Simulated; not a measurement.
# OsHf, a composed functional: a self-consistent calculation at fixed positions

Program: an electronic-structure code (development build), plane waves with its own PAW datasets. The cell is strained, with displaced atoms. It was generated, and needn't be a real material.

## Input

Lengths are in Å, energies in eV and positions fractional. Keys for the starting density, mixing and convergence are left out.

```yaml
crystal:
  lattice:
    - [3.247078, 0.010462, -0.036041]
    - [0.010462, 3.21333, 0.050718]
    - [-0.036041, 0.050718, 3.188467]
  atoms:
    - { symbol: Os, position: [0.447683, 0.510621, 0.471377], spin: 2.0 }
    - { symbol: Hf, position: [0.999883, 0.919556, 0.9953] }
kpoints:
  mp_grid: { grid: [3, 3, 3], shift: [0, 0, 0] }
magnetization:
  spin_polarized: true
scf:
  occupations: { method: fermi_dirac }
hamiltonian:
  pseudopotentials: { kind: paw }
  xc:
    exchange: pbe
    correlation: pbe
    exx: { coeff: 0.412, omega: 0.236 }
basis:
  ecutwfc: 420
```

## Result

The hybrid ran on the mesh above. Its free energy and density were then corrected to a 6×6×6 mesh, by adding the change that a PBE run showed between the two meshes.

- Free energy: -27109.9521 eV per cell, -13554.9760 eV per atom (its zero depends on the PAW datasets)
- Valence electrons: 42
- k-points at the start of the run: 14
- Spin: collinear, with every site's spin moment under 0.01 μB

Electrons near each atom are the smooth valence density's integral over a sphere (radii in Å: Os 1.40, Hf 1.40). The spheres may overlap, only waves up to 11 Å⁻¹ are summed, and the values aren't ionic charges.

| Atom | Electrons |
|---|---|
| Os 1 | 15.16 |
| Hf 2 | 24.36 |

Long-wave Fourier components of the smooth valence density, as its integral over the cell times exp(-iG·r), in electrons:

| h k l | d, Å | Re | Im |
|---|---|---|---|
| 1 0 0 | 3.246 | 8.93 | -3.23 |
| 0 1 0 | 3.212 | 6.15 | 9.52 |
| 0 0 1 | 3.187 | 8.51 | -1.23 |
| 1 0 -1 | 2.300 | 20.4 | 0.55 |
| 0 1 1 | 2.299 | 18.5 | 7.88 |
| 1 1 0 | 2.291 | 18.4 | 8.45 |
| 1 -1 0 | 2.275 | 17.9 | -4.25 |
| 1 0 1 | 2.249 | 19.1 | 3.45 |
| 0 1 -1 | 2.227 | 18.0 | 4.71 |
| 1 -1 -1 | 1.886 | 5.39 | -6.69 |
| 1 1 1 | 1.866 | 5.65 | 3.83 |
| 1 1 -1 | 1.854 | 5.55 | 4.71 |
| 1 -1 1 | 1.819 | 6.14 | -7.09 |
| 2 0 0 | 1.623 | 11.5 | 1.91 |

This state isn't known to be the ground state.
